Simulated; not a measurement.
# Ba2V4O8, PBE +U: a self-consistent calculation at fixed positions

Program: an electronic-structure code (development build), plane waves with its own PAW datasets. The cell is a known structure type with other elements put in, at an estimated volume. It was generated, and needn't be a real material.

## Input

Lengths are in Å, energies in eV and positions fractional. Keys for the starting density, mixing and convergence are left out.

```yaml
crystal:
  lattice:
    - [5.16158251, 0.0, 0.0]
    - [-2.58079076, 4.470065, 0.0]
    - [0.0, 0.0, 8.67213012]
  atoms:
    - { symbol: Ba, position: [0.0, 0.0, 0.25] }
    - { symbol: Ba, position: [0.0, 0.0, 0.75] }
    - { symbol: V, position: [0.33333, 0.66667, 0.046], spin: 2.0 }
    - { symbol: V, position: [0.66667, 0.33333, 0.546], spin: 2.0 }
    - { symbol: V, position: [0.33333, 0.66667, 0.454], spin: -2.0 }
    - { symbol: V, position: [0.66667, 0.33333, 0.954], spin: -2.0 }
    - { symbol: O, position: [0.33333, 0.66667, 0.25] }
    - { symbol: O, position: [0.66667, 0.33333, 0.75] }
    - { symbol: O, position: [0.647, 0.0, 0.0] }
    - { symbol: O, position: [0.647, 0.647, 0.5] }
    - { symbol: O, position: [0.0, 0.647, 0.0] }
    - { symbol: O, position: [0.353, 0.0, 0.5] }
    - { symbol: O, position: [0.353, 0.353, 0.0] }
    - { symbol: O, position: [0.0, 0.353, 0.5] }
kpoints:
  mp_grid: { grid: [4, 4, 2], shift: [0.0, 0.0, 0.5] }
magnetization:
  spin_polarized: true
scf:
  occupations: { method: fermi_dirac }
hamiltonian:
  pseudopotentials: { kind: paw }
  xc: pbe
  hubbard:
    projectors: all-electron-ortho-atomic
    sites: [{ species: V, l: d, u_eff: 1.31 }]
basis:
  ecutwfc: 420
```

## Result

- Free energy: -28092.4922 eV per cell, -2006.6066 eV per atom (its zero depends on the PAW datasets)
- Energy extrapolated to zero smearing: -28092.3902 eV per cell
- Valence electrons: 120
- k-points at the start of the run: 16 (the crystal's symmetry wasn't imposed)
- Spin: collinear
- Total spin moment of the cell: about 0.0 μB

Electrons near each atom are the smooth valence density's integral over a sphere (radii in Å: Ba 1.40, V 1.40, O 0.95). The spheres may overlap, only waves up to 11 Å⁻¹ are summed, and the values aren't ionic charges. The spin moments are the program's own, from other spheres that don't overlap.

| Atom | Electrons | Spin moment, μB |
|---|---|---|
| Ba 1 | 7.39 | 0.00 |
| Ba 2 | 7.39 | 0.00 |
| V 3 | 14.79 | -0.99 |
| V 4 | 14.79 | 0.99 |
| V 5 | 14.79 | 0.99 |
| V 6 | 14.79 | -0.99 |
| O 7 | 5.84 | 0.00 |
| O 8 | 5.84 | 0.00 |
| O 9 | 5.91 | 0.04 |
| O 10 | 5.91 | -0.04 |
| O 11 | 5.91 | 0.04 |
| O 12 | 5.91 | -0.04 |
| O 13 | 5.91 | 0.04 |
| O 14 | 5.91 | -0.04 |

Long-wave Fourier components of the smooth valence density, as its integral over the cell times exp(-iG·r), in electrons:

| h k l | d, Å | Re | Im |
|---|---|---|---|
| 0 1 0 | 4.470 | -16.4 | 0.00 |
| 1 0 0 | 4.470 | -16.4 | 0.00 |
| 1 -1 0 | 4.470 | -16.4 | 0.00 |
| 0 0 2 | 4.336 | 43.8 | 0.00 |
| 0 1 1 | 3.973 | 18.6 | 0.00 |
| 0 1 -1 | 3.973 | -18.6 | 0.00 |
| 1 0 1 | 3.973 | -18.6 | 0.00 |
| 1 0 -1 | 3.973 | 18.6 | 0.00 |
| 1 -1 1 | 3.973 | 18.6 | 0.00 |
| 1 -1 -1 | 3.973 | -18.6 | 0.00 |
| 0 1 2 | 3.112 | -18.8 | 0.00 |
| 0 1 -2 | 3.112 | -18.8 | 0.00 |
| 1 0 2 | 3.112 | -18.8 | 0.00 |
| 1 0 -2 | 3.112 | -18.8 | 0.00 |

This state isn't known to be the ground state.
